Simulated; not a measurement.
# Ga2, PBE: a self-consistent calculation at fixed positions

Program: an electronic-structure code (development build), plane waves with its own PAW datasets. The system is an isolated atom, molecule or cluster in a periodic box.

## Input

Lengths are in Å, energies in eV and positions fractional. Keys for the starting density, mixing and convergence are left out.

```yaml
crystal:
  lattice:
    - [9.623403, 0.0, 0.0]
    - [0.0, 6.721534, 0.0]
    - [0.0, 0.0, 7.306947]
  atoms:
    - { symbol: Ga, position: [0.91889, 0.887218, 0.600326] }
    - { symbol: Ga, position: [0.073339, 0.751252, 0.794621] }
kpoints:
  mp_grid: { grid: [1, 1, 1], shift: [0.0, 0.0, 0.0] }
magnetization:
  spin_polarized: false
scf:
  occupations: { method: fermi_dirac }
  lower_state_search: "off"
hamiltonian:
  pseudopotentials: { kind: paw }
  xc: pbe
basis:
  ecutwfc: 420
```

## Result

- Free energy: -7561.7433 eV per cell, -3780.8717 eV per atom (its zero depends on the PAW datasets)
- Energy extrapolated to zero smearing: -7561.5653 eV per cell
- Valence electrons: 26
- k-points at the start of the run: 1
- Spin: not polarised

Electrons near each atom are the smooth valence density's integral over a sphere (radii in Å: Ga 1.40). The spheres may overlap, only waves up to 11 Å⁻¹ are summed, and the values aren't ionic charges.

| Atom | Electrons |
|---|---|
| Ga 1 | 11.75 |
| Ga 2 | 11.75 |

Long-wave Fourier components of the smooth valence density, as its integral over the cell times exp(-iG·r), in electrons:

| h k l | d, Å | Re | Im |
|---|---|---|---|
| 1 0 0 | 9.623 | 21.9 | 0.54 |
| 0 0 1 | 7.307 | -6.38 | 18.6 |
| 0 1 0 | 6.721 | 9.09 | 19.6 |
| 1 0 1 | 5.819 | -3.69 | 9.99 |
| 1 0 -1 | 5.819 | -6.85 | -21.7 |
| 1 1 0 | 5.511 | 9.05 | 20.8 |
| 1 -1 0 | 5.511 | 6.20 | -12.5 |
| 0 1 1 | 4.947 | -21.7 | 2.28 |
| 0 1 -1 | 4.947 | 8.16 | -7.83 |
| 2 0 0 | 4.812 | 12.4 | 0.60 |
| 1 1 1 | 4.400 | -16.8 | 1.35 |
| 1 1 -1 | 4.400 | 13.4 | -12.2 |
| 1 -1 1 | 4.400 | 0.83 | 0.84 |
| 1 -1 -1 | 4.400 | -20.2 | -2.63 |

This state isn't known to be the ground state.
